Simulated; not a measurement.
# CuCr, a composed functional: a self-consistent calculation at fixed positions

Program: an electronic-structure code (development build), plane waves with its own PAW datasets. The cell is a known structure type with other elements put in, then strained and with its atoms displaced. It was generated, and needn't be a real material.

## Input

Lengths are in Å, energies in eV and positions fractional. Keys for the starting density, mixing and convergence are left out.

```yaml
crystal:
  lattice:
    - [0.00656, 2.459859, 2.438254]
    - [2.398549, 0.048227, 2.396587]
    - [2.445448, 2.465092, 0.001327]
  atoms:
    - { symbol: Cu, position: [0.986562, 0.003039, 0.012597] }
    - { symbol: Cr, position: [0.485902, 0.498983, 0.480223] }
kpoints:
  mp_grid: { grid: [6, 7, 6], shift: [0.0, 0.5, 0.0] }
magnetization:
  spin_polarized: false
scf:
  occupations: { method: gaussian, width: 0.0172 }
  lower_state_search: "off"
hamiltonian:
  pseudopotentials: { kind: paw }
  xc: { exchange: { pbe: 0.18, rpbe: 0.82 }, correlation: pbe }
basis:
  ecutwfc: 420
```

## Result

- Free energy: -10008.2566 eV per cell, -5004.1283 eV per atom (its zero depends on the PAW datasets)
- Energy extrapolated to zero smearing: -10008.2564 eV per cell
- Valence electrons: 33
- k-points at the start of the run: 128
- Spin: not polarised

Electrons near each atom are the smooth valence density's integral over a sphere (radii in Å: Cu 1.40, Cr 1.40). The spheres may overlap, only waves up to 11 Å⁻¹ are summed, and the values aren't ionic charges.

| Atom | Electrons |
|---|---|
| Cu 1 | 18.86 |
| Cr 2 | 13.32 |

Long-wave Fourier components of the smooth valence density, as its integral over the cell times exp(-iG·r), in electrons:

| h k l | d, Å | Re | Im |
|---|---|---|---|
| 1 1 1 | 2.821 | 5.40 | -2.15 |
| 0 0 1 | 2.819 | 5.21 | -2.24 |
| 1 0 0 | 2.811 | 5.17 | 0.40 |
| 0 1 0 | 2.747 | 5.17 | -0.32 |
| 1 0 1 | 2.438 | 20.7 | 1.74 |
| 0 1 1 | 2.418 | 20.6 | -0.25 |
| 1 1 0 | 2.416 | 20.7 | 1.59 |
| 1 1 2 | 1.736 | 15.2 | 0.95 |
| 2 1 1 | 1.732 | 15.3 | 2.39 |
| 1 0 -1 | 1.724 | 15.3 | 1.42 |
| 0 1 -1 | 1.701 | 15.2 | -0.05 |
| 1 -1 0 | 1.698 | 15.1 | 1.46 |
| 1 2 1 | 1.695 | 15.0 | 0.89 |
| 2 1 2 | 1.482 | 4.40 | -1.93 |

This state isn't known to be the ground state.
